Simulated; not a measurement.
# PdS, PBEsol +U with spin-orbit coupling: a self-consistent calculation at fixed positions

Program: an electronic-structure code (development build), plane waves with its own PAW datasets. The cell is a known structure type with other elements put in, at an estimated volume. It was generated, and needn't be a real material.

## Input

Lengths are in Å, energies in eV and positions fractional. Keys for the starting density, mixing and convergence are left out.

```yaml
crystal:
  lattice:
    - [0.0, 2.60877197, 2.60877197]
    - [2.60877197, 0.0, 2.60877197]
    - [2.60877197, 2.60877197, 0.0]
  atoms:
    - { symbol: Pd, position: [0.0, 0.0, 0.0] }
    - { symbol: S, position: [0.5, 0.5, 0.5] }
kpoints:
  mp_grid: { grid: [6, 6, 6], shift: [0.0, 0.0, 0.0] }
magnetization:
  noncollinear: true
  spin_orbit: true
scf:
  occupations: { method: fermi_dirac }
hamiltonian:
  pseudopotentials: { kind: paw_fr }
  xc: pbesol
  hubbard:
    projectors: all-electron-ortho-atomic
    sites: [{ species: Pd, l: d, u_eff: 1.9 }]
    double_counting: amf
basis:
  ecutwfc: 420
```

## Result

- Free energy: -7793.9177 eV per cell, -3896.9588 eV per atom (its zero depends on the PAW datasets)
- Energy extrapolated to zero smearing: -7793.8938 eV per cell
- Valence electrons: 24
- k-points at the start of the run: 16
- Spin: spinor wavefunctions, with every site's spin moment under 0.01 μB

Electrons near each atom are the smooth valence density's integral over a sphere (radii in Å: Pd 1.40, S 1.32). The spheres may overlap, only waves up to 11 Å⁻¹ are summed, and the values aren't ionic charges.

| Atom | Electrons |
|---|---|
| Pd 1 | 17.09 |
| S 2 | 5.21 |

Eigenvalues of the Hubbard occupation matrices (spin and orbital together):

- Pd 1 4d: 0.78 0.78 0.78 0.78 0.98 0.98 0.99 0.99 0.99 0.99

Long-wave Fourier components of the smooth valence density, as its integral over the cell times exp(-iG·r), in electrons:

| h k l | d, Å | Re | Im |
|---|---|---|---|
| 0 0 1 | 3.012 | 9.07 | 0.00 |
| 0 1 0 | 3.012 | 9.07 | 0.00 |
| 1 0 0 | 3.012 | 9.07 | 0.00 |
| 1 1 1 | 3.012 | 9.07 | 0.00 |
| 0 1 1 | 2.609 | 12.1 | 0.00 |
| 1 0 1 | 2.609 | 12.1 | 0.00 |
| 1 1 0 | 2.609 | 12.1 | 0.00 |
| 0 1 -1 | 1.845 | 7.01 | 0.00 |
| 1 0 -1 | 1.845 | 7.01 | 0.00 |
| 1 1 2 | 1.845 | 7.01 | 0.00 |
| 1 2 1 | 1.845 | 7.01 | 0.00 |
| 1 -1 0 | 1.845 | 7.01 | 0.00 |
| 2 1 1 | 1.845 | 7.01 | 0.00 |
| 1 1 -1 | 1.573 | 4.66 | 0.00 |

This state isn't known to be the ground state.
